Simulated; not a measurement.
# Ag2Hg2P2Se6, a composed functional: a self-consistent calculation at fixed positions

Program: an electronic-structure code (development build), plane waves with its own PAW datasets. The cell is a known structure type with other elements put in, at an estimated volume. It was generated, and needn't be a real material.

## Input

Lengths are in Å, energies in eV and positions fractional. Keys for the starting density, mixing and convergence are left out.

```yaml
crystal:
  lattice:
    - [-7.969828, 0.0, 0.0]
    - [-1.455566, -5.816057, 3.098843]
    - [-1.455566, 5.816057, 3.098843]
  atoms:
    - { symbol: Ag, position: [0.75, 0.9779, 0.0221] }
    - { symbol: Ag, position: [0.25, 0.0221, 0.9779] }
    - { symbol: Hg, position: [0.2109, 0.7083, 0.3415] }
    - { symbol: Hg, position: [0.7109, 0.3415, 0.7083] }
    - { symbol: P, position: [0.7126, 0.6672, 0.3718] }
    - { symbol: P, position: [0.2126, 0.3718, 0.6672] }
    - { symbol: Se, position: [0.5786, 0.4229, 0.4407] }
    - { symbol: Se, position: [0.0786, 0.4407, 0.4229] }
    - { symbol: Se, position: [0.0172, 0.1856, 0.7538] }
    - { symbol: Se, position: [0.5172, 0.7538, 0.1856] }
    - { symbol: Se, position: [0.5631, 0.0225, 0.7669] }
    - { symbol: Se, position: [0.0631, 0.7669, 0.0225] }
kpoints:
  mp_grid: { grid: [3, 4, 4], shift: [0.5, 0.5, 0.5] }
magnetization:
  spin_polarized: false
scf:
  occupations: { method: fermi_dirac }
  lower_state_search: "off"
hamiltonian:
  pseudopotentials: { kind: paw }
  xc:
    exchange: { pbe: { weight: 1.0, kappa: 0.521, mu: 0.138 } }
    correlation: pbe
basis:
  ecutwfc: 420
```

## Result

- Free energy: -76403.9127 eV per cell, -6366.9927 eV per atom (its zero depends on the PAW datasets)
- Energy extrapolated to zero smearing: -76403.9120 eV per cell
- Valence electrons: 184
- k-points at the start of the run: 16
- Spin: not polarised

Electrons near each atom are the smooth valence density's integral over a sphere (radii in Å: Ag 1.40, Hg 1.40, P 1.39, Se 1.40). The spheres may overlap, only waves up to 11 Å⁻¹ are summed, and the values aren't ionic charges.

| Atom | Electrons |
|---|---|
| Ag 1 | 18.02 |
| Ag 2 | 18.02 |
| Hg 3 | 18.61 |
| Hg 4 | 18.61 |
| P 5 | 4.42 |
| P 6 | 4.42 |
| Se 7 | 15.05 |
| Se 8 | 15.05 |
| Se 9 | 15.00 |
| Se 10 | 15.00 |
| Se 11 | 15.05 |
| Se 12 | 15.05 |

Long-wave Fourier components of the smooth valence density, as its integral over the cell times exp(-iG·r), in electrons:

| h k l | d, Å | Re | Im |
|---|---|---|---|
| 0 1 -1 | 5.816 | 8.47 | 0.00 |
| 0 0 1 | 5.470 | 10.7 | 4.15 |
| 0 1 0 | 5.470 | 10.7 | 4.15 |
| 1 0 1 | 5.454 | -17.8 | 4.12 |
| 1 1 0 | 5.454 | 17.8 | -4.12 |
| 1 1 -1 | 4.528 | -18.2 | 6.44 |
| 1 -1 1 | 4.528 | 18.2 | -6.44 |
| 1 0 -1 | 3.736 | 26.2 | -4.26 |
| 1 -1 0 | 3.736 | -26.2 | 4.26 |
| 2 0 1 | 3.720 | -13.3 | 15.4 |
| 2 1 0 | 3.720 | -13.3 | 15.4 |
| 2 0 0 | 3.607 | -3.84 | -57.8 |
| 0 1 -2 | 3.287 | 5.94 | 26.8 |
| 0 2 -1 | 3.287 | 5.94 | -26.8 |

This state isn't known to be the ground state.
